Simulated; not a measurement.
# Zr4S4Ge4, PBE: a self-consistent calculation at fixed positions

Program: an electronic-structure code (development build), plane waves with its own PAW datasets. The cell is a slab in vacuum. It was generated, and needn't be a real material.

## Input

Lengths are in Å, energies in eV and positions fractional. Keys for the starting density, mixing and convergence are left out.

```yaml
crystal:
  lattice:
    - [3.454986, 0.0, 0.0]
    - [-0.132104, 8.047262, 0.0]
    - [0.0, 0.0, 16.516255]
  atoms:
    - { symbol: Zr, position: [0.486015, 0.24138, 0.056224] }
    - { symbol: Zr, position: [0.383432, 0.298981, 0.259259] }
    - { symbol: Zr, position: [0.953407, 0.69237, 0.159315] }
    - { symbol: Zr, position: [0.985687, 0.769551, 0.356146] }
    - { symbol: S, position: [0.393324, 0.628171, 0.063176] }
    - { symbol: S, position: [0.454734, 0.596163, 0.265994] }
    - { symbol: S, position: [0.007305, 0.403174, 0.152108] }
    - { symbol: S, position: [0.97316, 0.412032, 0.386325] }
    - { symbol: Ge, position: [0.904329, 0.99004, 0.051807] }
    - { symbol: Ge, position: [0.939541, 0.02565, 0.261351] }
    - { symbol: Ge, position: [0.481011, 0.014318, 0.154092] }
    - { symbol: Ge, position: [0.528878, 0.993344, 0.390955] }
kpoints:
  mp_grid: { grid: [5, 3, 1], shift: [0.5, 0.0, 0.0] }
magnetization:
  spin_polarized: false
scf:
  occupations: { method: fermi_dirac }
  lower_state_search: "off"
hamiltonian:
  pseudopotentials: { kind: paw }
  xc: pbe
basis:
  ecutwfc: 420
```

## Result

- Free energy: -37527.2845 eV per cell, -3127.2737 eV per atom (its zero depends on the PAW datasets)
- Energy extrapolated to zero smearing: -37527.1882 eV per cell
- Valence electrons: 128
- k-points at the start of the run: 8
- Spin: not polarised

Electrons near each atom are the smooth valence density's integral over a sphere (radii in Å: Zr 1.40, S 1.32, Ge 1.40). The spheres may overlap, only waves up to 11 Å⁻¹ are summed, and the values aren't ionic charges.

| Atom | Electrons |
|---|---|
| Zr 1 | 10.21 |
| Zr 2 | 10.23 |
| Zr 3 | 10.47 |
| Zr 4 | 10.21 |
| S 5 | 5.50 |
| S 6 | 5.64 |
| S 7 | 5.73 |
| S 8 | 5.16 |
| Ge 9 | 13.20 |
| Ge 10 | 13.33 |
| Ge 11 | 13.56 |
| Ge 12 | 12.99 |

Long-wave Fourier components of the smooth valence density, as the integral over the cell of the density times exp(-iG·r), in electrons:

| h k l | d, Å | Re | Im |
|---|---|---|---|
| 0 0 1 | 16.516 | 22.3 | -89.5 |
| 0 0 2 | 8.258 | -16.7 | -13.1 |
| 0 1 0 | 8.047 | 30.1 | -1.12 |
| 0 1 1 | 7.234 | 5.12 | -25.2 |
| 0 1 -1 | 7.234 | 4.16 | 12.0 |
| 0 1 2 | 5.763 | -2.81 | -1.18 |
| 0 1 -2 | 5.763 | 7.69 | -0.43 |
| 0 0 3 | 5.505 | 9.90 | -21.4 |
| 0 1 3 | 4.544 | 11.7 | -12.2 |
| 0 1 -3 | 4.544 | 0.61 | 9.72 |
| 0 0 4 | 4.129 | -11.7 | -11.6 |
| 0 2 0 | 4.024 | 20.5 | -3.30 |
| 0 2 1 | 3.909 | -1.44 | -22.9 |
| 0 2 -1 | 3.909 | 3.75 | 4.41 |

This state isn't known to be the ground state.
